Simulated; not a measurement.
# Rb2Na2S2, r2SCANh: a self-consistent calculation at fixed positions

Program: an electronic-structure code (development build), plane waves with its own PAW datasets. The cell is strained, with displaced atoms. It was generated, and needn't be a real material.

## Input

Lengths are in Å, energies in eV and positions fractional. Keys for the starting density, mixing and convergence are left out.

```yaml
crystal:
  lattice:
    - [4.673247, 0.1089, -0.077308]
    - [0.1089, 4.81965, -0.021469]
    - [-0.12444, -0.034558, 7.631815]
  atoms:
    - { symbol: Rb, position: [0.050135, 0.564513, 0.628613] }
    - { symbol: Rb, position: [0.499904, 0.956603, 0.368366] }
    - { symbol: Na, position: [0.980721, 0.061145, 0.964254] }
    - { symbol: Na, position: [0.566854, 0.557612, 0.985813] }
    - { symbol: S, position: [0.08164, 0.488092, 0.186021] }
    - { symbol: S, position: [0.475304, 0.078671, 0.795838] }
kpoints:
  mp_grid: { grid: [2, 2, 1], shift: [0, 0, 0] }
magnetization:
  spin_polarized: false
scf:
  occupations: { method: fermi_dirac }
hamiltonian:
  pseudopotentials: { kind: paw }
  xc: r2scanh
basis:
  ecutwfc: 500
```

## Result

The hybrid ran on the mesh above. Its free energy and density were then corrected to a 4×4×3 mesh, by adding the change that an r2SCAN run showed between the two meshes.

- Free energy: -11351.3999 eV per cell, -1891.9000 eV per atom (its zero depends on the PAW datasets)
- Valence electrons: 48
- k-points at the start of the run: 4
- Spin: not polarised

Electrons near each atom are the smooth valence density's integral over a sphere (radii in Å: Rb 1.40, Na 1.40, S 1.32). The spheres may overlap, only waves up to 11 Å⁻¹ are summed, and the values aren't ionic charges.

| Atom | Electrons |
|---|---|
| Rb 1 | 7.47 |
| Rb 2 | 7.47 |
| Na 3 | 8.37 |
| Na 4 | 8.32 |
| S 5 | 5.28 |
| S 6 | 5.32 |

Long-wave Fourier components of the smooth valence density, as the integral over the cell of the density times exp(-iG·r), in electrons:

| h k l | d, Å | Re | Im |
|---|---|---|---|
| 0 0 1 | 7.628 | 9.81 | 2.67 |
| 0 1 0 | 4.816 | -0.33 | 1.44 |
| 1 0 0 | 4.668 | -0.25 | -0.88 |
| 0 1 -1 | 4.087 | -2.40 | -3.84 |
| 0 1 1 | 4.058 | 0.60 | -2.88 |
| 1 0 -1 | 4.040 | 1.25 | 2.25 |
| 1 0 1 | 3.925 | 0.34 | 5.90 |
| 0 0 2 | 3.814 | 6.98 | 3.73 |
| 1 1 0 | 3.431 | -2.83 | -2.31 |
| 1 -1 0 | 3.278 | -1.28 | 3.59 |
| 1 1 -1 | 3.164 | 16.7 | -9.38 |
| 1 1 1 | 3.095 | 12.6 | -4.55 |
| 1 -1 -1 | 3.031 | 13.2 | 0.55 |
| 1 0 -2 | 3.002 | 3.58 | 14.1 |

This state isn't known to be the ground state.
